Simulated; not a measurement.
# Cd2Sb2Ca, r2SCAN: a self-consistent calculation at fixed positions

Program: an electronic-structure code (development build), plane waves with its own PAW datasets. The cell is strained, with displaced atoms. It was generated, and needn't be a real material.

## Input

Lengths are in Å, energies in eV and positions fractional. Keys for the starting density, mixing and convergence are left out.

```yaml
crystal:
  lattice:
    - [2.246075, 3.929877, -0.010281]
    - [-2.342589, 3.985599, -0.030074]
    - [0.032345, -0.038073, 7.756316]
  atoms:
    - { symbol: Cd, position: [0.357407, 0.347259, 0.58317] }
    - { symbol: Cd, position: [0.669815, 0.574168, 0.345931] }
    - { symbol: Sb, position: [0.327573, 0.347343, 0.223785] }
    - { symbol: Sb, position: [0.704049, 0.671819, 0.785598] }
    - { symbol: Ca, position: [0.970595, 0.982437, 0.002489] }
kpoints:
  mp_grid: { grid: [5, 5, 3], shift: [0.5, 0.5, 0.0] }
magnetization:
  spin_polarized: false
scf:
  occupations: { method: fermi_dirac }
  lower_state_search: "off"
hamiltonian:
  pseudopotentials: { kind: paw }
  xc: r2scan
basis:
  ecutwfc: 500
```

## Result

- Free energy: -31357.8320 eV per cell, -6271.5664 eV per atom (its zero depends on the PAW datasets)
- Energy extrapolated to zero smearing: -31357.8306 eV per cell
- Valence electrons: 80
- k-points at the start of the run: 38
- Spin: not polarised

Electrons near each atom are the smooth valence density's integral over a sphere (radii in Å: Cd 1.40, Sb 1.40, Ca 1.40). The spheres may overlap, only waves up to 11 Å⁻¹ are summed, and the values aren't ionic charges.

| Atom | Electrons |
|---|---|
| Cd 1 | 18.68 |
| Cd 2 | 18.85 |
| Sb 3 | 13.40 |
| Sb 4 | 13.19 |
| Ca 5 | 8.47 |

Long-wave Fourier components of the smooth valence density, as its integral over the cell times exp(-iG·r), in electrons:

| h k l | d, Å | Re | Im |
|---|---|---|---|
| 0 0 1 | 7.756 | -12.6 | -6.23 |
| 0 1 0 | 4.011 | -27.7 | -4.35 |
| 1 1 0 | 3.957 | -9.97 | 3.45 |
| 1 0 0 | 3.928 | -18.8 | 3.53 |
| 0 0 2 | 3.878 | -11.0 | 2.03 |
| 0 1 -1 | 3.581 | 24.6 | 0.44 |
| 0 1 1 | 3.545 | 13.8 | 15.8 |
| 1 1 -1 | 3.539 | 10.4 | 2.93 |
| 1 1 1 | 3.511 | 3.45 | -7.28 |
| 1 0 1 | 3.507 | 15.0 | 7.58 |
| 1 0 -1 | 3.501 | 18.5 | 1.47 |
| 0 1 -2 | 2.805 | 33.6 | -2.22 |
| 1 1 -2 | 2.783 | -15.5 | 8.42 |
| 0 1 2 | 2.771 | -6.05 | -11.5 |

This state isn't known to be the ground state.
